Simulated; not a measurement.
# Sm2Ca4N2, a composed functional: a self-consistent calculation at fixed positions

Program: an electronic-structure code (development build), plane waves with its own PAW datasets. The cell is a known structure type with other elements put in, at an estimated volume. It was generated, and needn't be a real material.

## Input

Lengths are in Å, energies in eV and positions fractional. Keys for the starting density, mixing and convergence are left out.

```yaml
crystal:
  lattice:
    - [3.623078, 0.0, 0.0]
    - [1.811539, -10.362496, 0.0]
    - [0.0, 0.0, -5.097134]
  atoms:
    - { symbol: Sm, position: [0.03863, 0.92274, 0.75] }
    - { symbol: Sm, position: [0.96137, 0.07726, 0.25] }
    - { symbol: Ca, position: [0.21876, 0.56248, 0.75] }
    - { symbol: Ca, position: [0.78124, 0.43752, 0.25] }
    - { symbol: "N", position: [0.80094, 0.39812, 0.75] }
    - { symbol: "N", position: [0.19906, 0.60188, 0.25] }
    - { symbol: Ca, position: [0.37994, 0.24012, 0.75] }
    - { symbol: Ca, position: [0.62006, 0.75988, 0.25] }
kpoints:
  mp_grid: { grid: [5, 2, 4], shift: [0.0, 0.0, 0.5] }
magnetization:
  spin_polarized: false
scf:
  occupations: { method: fermi_dirac }
  lower_state_search: "off"
hamiltonian:
  pseudopotentials: { kind: paw }
  xc: { exchange: { rpw86: 0.43, pbe: 0.57 }, correlation: pbe }
basis:
  ecutwfc: 420
```

## Result

- Free energy: -24607.9102 eV per cell, -3075.9888 eV per atom (its zero depends on the PAW datasets)
- Energy extrapolated to zero smearing: -24607.1863 eV per cell
- Valence electrons: 82
- k-points at the start of the run: 12
- Spin: not polarised

Electrons near each atom are the smooth valence density's integral over a sphere (radii in Å: Sm 1.40, Ca 1.40, N 1.02). The spheres may overlap, only waves up to 11 Å⁻¹ are summed, and the values aren't ionic charges.

| Atom | Electrons |
|---|---|
| Sm 1 | 13.83 |
| Sm 2 | 13.83 |
| Ca 3 | 8.56 |
| Ca 4 | 8.56 |
| N 5 | 4.67 |
| N 6 | 4.67 |
| Ca 7 | 8.57 |
| Ca 8 | 8.57 |

Long-wave Fourier components of the smooth valence density, as its integral over the cell times exp(-iG·r), in electrons:

| h k l | d, Å | Re | Im |
|---|---|---|---|
| 0 1 0 | 10.363 | 2.51 | 0.00 |
| 0 2 0 | 5.181 | 12.6 | 0.00 |
| 0 1 1 | 4.574 | 3.66 | 0.00 |
| 0 1 -1 | 4.574 | -3.66 | 0.00 |
| 0 2 1 | 3.634 | -13.8 | 0.00 |
| 0 2 -1 | 3.634 | 13.8 | 0.00 |
| 1 0 0 | 3.569 | 15.2 | 0.00 |
| 1 1 0 | 3.569 | 15.2 | 0.00 |
| 0 3 0 | 3.454 | -2.06 | 0.00 |
| 1 2 0 | 3.209 | 8.56 | 0.00 |
| 1 -1 0 | 3.209 | 8.56 | 0.00 |
| 1 0 1 | 2.924 | 15.9 | 0.00 |
| 1 0 -1 | 2.924 | -15.9 | 0.00 |
| 1 1 1 | 2.924 | -15.9 | 0.00 |

This state isn't known to be the ground state.
